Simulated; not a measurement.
# O8V2Yb2, r2SCAN: a self-consistent calculation at fixed positions

Program: an electronic-structure code (development build), plane waves with its own PAW datasets. The cell is strained, with displaced atoms. It was generated, and needn't be a real material.

## Input

Lengths are in Å, energies in eV and positions fractional. Keys for the starting density, mixing and convergence are left out.

```yaml
crystal:
  lattice:
    - [-3.6115852, 3.60981445, 3.06850755]
    - [3.69784134, -3.60236601, 3.15756152]
    - [3.51042536, 3.50120617, -3.0600907]
  atoms:
    - { symbol: O, position: [0.53444353, 0.34151937, 0.19321755] }
    - { symbol: O, position: [0.11406996, 0.41322549, 0.3229465] }
    - { symbol: O, position: [0.14352242, 0.35719774, 0.8154896] }
    - { symbol: O, position: [0.09980692, 0.78807443, 0.68321836] }
    - { symbol: O, position: [0.19417484, 0.89871717, 0.31775755] }
    - { symbol: O, position: [0.64598497, 0.4604807, 0.8107205] }
    - { symbol: O, position: [0.59895502, 0.90623334, 0.69363943] }
    - { symbol: O, position: [0.65076202, 0.83754009, 0.1845087] }
    - { symbol: V, position: [0.51790541, 0.50908549, 0.01176341] }
    - { symbol: V, position: [0.25659488, 0.75345172, 0.51122955] }
    - { symbol: Yb, position: [0.99310407, 0.00295347, 0.00282362] }
    - { symbol: Yb, position: [0.75259022, 0.24114917, 0.49545414] }
kpoints:
  mp_grid: { grid: [4, 4, 4], shift: [0.0, 0.5, 0.0] }
magnetization:
  spin_polarized: false
scf:
  occupations: { method: gaussian, width: 0.1136 }
  lower_state_search: standard
hamiltonian:
  pseudopotentials: { kind: paw }
  xc: r2scan
basis:
  ecutwfc: 500
```

## Result

- Free energy: -38007.4901 eV per cell, -3167.2908 eV per atom (its zero depends on the PAW datasets)
- Energy extrapolated to zero smearing: -38007.4005 eV per cell
- Valence electrons: 122
- k-points at the start of the run: 32
- Spin: not polarised

Electrons near each atom are the smooth valence density's integral over a sphere (radii in Å: O 0.95, V 1.40, Yb 1.40). The spheres may overlap, only waves up to 11 Å⁻¹ are summed, and the values aren't ionic charges.

| Atom | Electrons |
|---|---|
| O 1 | 5.80 |
| O 2 | 5.77 |
| O 3 | 5.69 |
| O 4 | 5.87 |
| O 5 | 5.78 |
| O 6 | 5.84 |
| O 7 | 5.84 |
| O 8 | 5.84 |
| V 9 | 15.51 |
| V 10 | 15.90 |
| Yb 11 | 21.89 |
| Yb 12 | 21.90 |

Long-wave Fourier components of the smooth valence density, as its integral over the cell times exp(-iG·r), in electrons:

| h k l | d, Å | Re | Im |
|---|---|---|---|
| 1 -1 0 | 5.133 | 0.22 | 2.63 |
| 0 0 1 | 4.990 | -0.50 | -0.79 |
| 0 1 0 | 4.775 | 7.61 | -6.09 |
| 1 0 0 | 4.690 | 7.00 | 8.39 |
| 0 1 -1 | 4.676 | 6.53 | 6.28 |
| 1 0 -1 | 4.647 | 5.30 | -4.29 |
| 1 -1 -1 | 3.602 | 59.6 | 2.11 |
| 1 -1 1 | 3.554 | 57.9 | -2.66 |
| 1 1 -1 | 3.112 | -1.55 | -0.64 |
| 1 -2 0 | 2.909 | 0.33 | -1.96 |
| 1 -2 1 | 2.874 | 3.94 | 3.45 |
| 0 1 1 | 2.859 | 0.18 | 2.44 |
| 2 -1 -1 | 2.854 | 5.88 | 6.55 |
| 2 -1 0 | 2.852 | 0.76 | 1.32 |

This state isn't known to be the ground state.
